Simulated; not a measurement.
# Th2Ge2O8, r2SCAN with spin-orbit coupling: a self-consistent calculation at fixed positions

Program: an electronic-structure code (development build), plane waves with its own PAW datasets. The cell is a known structure type with other elements put in, at an estimated volume. It was generated, and needn't be a real material.

## Input

Lengths are in Å, energies in eV and positions fractional. Keys for the starting density, mixing and convergence are left out.

```yaml
crystal:
  lattice:
    - [-3.577747, 3.577747, 3.169452]
    - [3.577747, -3.577747, 3.169452]
    - [3.577747, 3.577747, -3.169452]
  atoms:
    - { symbol: Th, position: [0.875, 0.125, 0.75] }
    - { symbol: Th, position: [0.125, 0.875, 0.25] }
    - { symbol: Ge, position: [0.375, 0.625, 0.75] }
    - { symbol: Ge, position: [0.625, 0.375, 0.25] }
    - { symbol: O, position: [0.2836, 0.2104, 0.0732] }
    - { symbol: O, position: [0.2104, 0.6372, 0.9268] }
    - { symbol: O, position: [0.6372, 0.2104, 0.4268] }
    - { symbol: O, position: [0.2104, 0.2836, 0.5732] }
    - { symbol: O, position: [0.7164, 0.7896, 0.9268] }
    - { symbol: O, position: [0.7896, 0.7164, 0.4268] }
    - { symbol: O, position: [0.3628, 0.7896, 0.5732] }
    - { symbol: O, position: [0.7896, 0.3628, 0.0732] }
kpoints:
  mp_grid: { grid: [4, 4, 4], shift: [0.0, 0.0, 0.0] }
magnetization:
  noncollinear: true
  spin_orbit: true
scf:
  occupations: { method: fermi_dirac }
hamiltonian:
  pseudopotentials: { kind: paw_fr }
  xc: r2scan
basis:
  ecutwfc: 500
```

## Result

- Free energy: -39588.8357 eV per cell, -3299.0696 eV per atom (its zero depends on the PAW datasets)
- Energy extrapolated to zero smearing: -39588.8357 eV per cell
- Valence electrons: 100
- k-points at the start of the run: 13
- Spin: spinor wavefunctions, with every site's spin moment under 0.01 μB

Electrons near each atom are the smooth valence density's integral over a sphere (radii in Å: Th 1.40, Ge 1.40, O 0.95). The spheres may overlap, only waves up to 11 Å⁻¹ are summed, and the values aren't ionic charges.

| Atom | Electrons |
|---|---|
| Th 1 | 8.50 |
| Th 2 | 8.50 |
| Ge 3 | 16.74 |
| Ge 4 | 16.74 |
| O 5 | 5.93 |
| O 6 | 5.93 |
| O 7 | 5.93 |
| O 8 | 5.93 |
| O 9 | 5.93 |
| O 10 | 5.93 |
| O 11 | 5.93 |
| O 12 | 5.93 |

Long-wave Fourier components of the smooth valence density, as its integral over the cell times exp(-iG·r), in electrons:

| h k l | d, Å | Re | Im |
|---|---|---|---|
| 0 1 0 | 4.745 | -10.1 | 0.00 |
| 0 1 -1 | 4.745 | 10.1 | 0.00 |
| 1 0 0 | 4.745 | -10.1 | 0.00 |
| 1 0 -1 | 4.745 | -10.1 | 0.00 |
| 1 -1 1 | 3.578 | -38.8 | 0.00 |
| 1 -1 -1 | 3.578 | 38.8 | 0.00 |
| 0 1 1 | 2.857 | -18.4 | 0.00 |
| 0 1 -2 | 2.857 | 18.4 | 0.00 |
| 1 0 1 | 2.857 | 18.4 | 0.00 |
| 1 0 -2 | 2.857 | 18.4 | 0.00 |
| 1 -2 0 | 2.857 | 18.4 | 0.00 |
| 1 -2 1 | 2.857 | 18.4 | 0.00 |
| 2 -1 0 | 2.857 | 18.4 | 0.00 |
| 2 -1 -1 | 2.857 | -18.4 | 0.00 |

This state isn't known to be the ground state.
